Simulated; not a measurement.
# FB2, PBE0: a self-consistent calculation at fixed positions

Program: an electronic-structure code (development build), plane waves with its own PAW datasets. The cell is a known structure type with other elements put in, at an estimated volume. It was generated, and needn't be a real material.

## Input

Lengths are in Å, energies in eV and positions fractional. Keys for the starting density, mixing and convergence are left out.

```yaml
crystal:
  lattice:
    - [2.83591, 0.0, 0.0]
    - [-1.417955, 2.455973, 0.0]
    - [0.0, 0.0, 2.864081]
  atoms:
    - { symbol: F, position: [0.0, 0.0, 0.0] }
    - { symbol: B, position: [0.3333, 0.6667, 0.5] }
    - { symbol: B, position: [0.6666, 0.3333, 0.5] }
kpoints:
  mp_grid: { grid: [5, 5, 4], shift: [0, 0, 0] }
magnetization:
  spin_polarized: false
scf:
  occupations: { method: fermi_dirac, width: 0.0817 }
hamiltonian:
  pseudopotentials: { kind: paw }
  xc: pbe0
basis:
  ecutwfc: 420
```

## Result

The hybrid ran on the mesh above. Its free energy and density were then corrected to a 7×7×6 mesh, by adding the change that a PBE run showed between the two meshes.

- Free energy: -1113.5261 eV per cell, -371.1754 eV per atom (its zero depends on the PAW datasets)
- Valence electrons: 13
- k-points at the start of the run: 27
- Spin: not polarised

Electrons near each atom are the smooth valence density's integral over a sphere (radii in Å: F 0.96, B 1.15). The spheres may overlap, only waves up to 11 Å⁻¹ are summed, and the values aren't ionic charges.

| Atom | Electrons |
|---|---|
| F 1 | 6.74 |
| B 2 | 3.34 |
| B 3 | 3.34 |

Long-wave Fourier components of the smooth valence density, as its integral over the cell times exp(-iG·r), in electrons:

| h k l | d, Å | Re | Im |
|---|---|---|---|
| 0 0 1 | 2.864 | 2.45 | 0.00 |
| 0 1 0 | 2.456 | 3.92 | 0.00 |
| 1 0 0 | 2.456 | 3.92 | 0.00 |
| 1 -1 0 | 2.456 | 3.92 | 0.00 |
| 0 1 1 | 1.864 | 4.15 | 0.00 |
| 0 1 -1 | 1.864 | 4.15 | 0.00 |
| 1 0 1 | 1.864 | 4.15 | 0.00 |
| 1 0 -1 | 1.864 | 4.15 | 0.00 |
| 1 -1 1 | 1.864 | 4.15 | 0.00 |
| 1 -1 -1 | 1.864 | 4.15 | 0.00 |
| 0 0 2 | 1.432 | 3.08 | 0.00 |
| 1 1 0 | 1.418 | 2.19 | 0.00 |
| 1 -2 0 | 1.418 | 2.19 | 0.00 |
| 2 -1 0 | 1.418 | 2.19 | 0.00 |

This state isn't known to be the ground state.
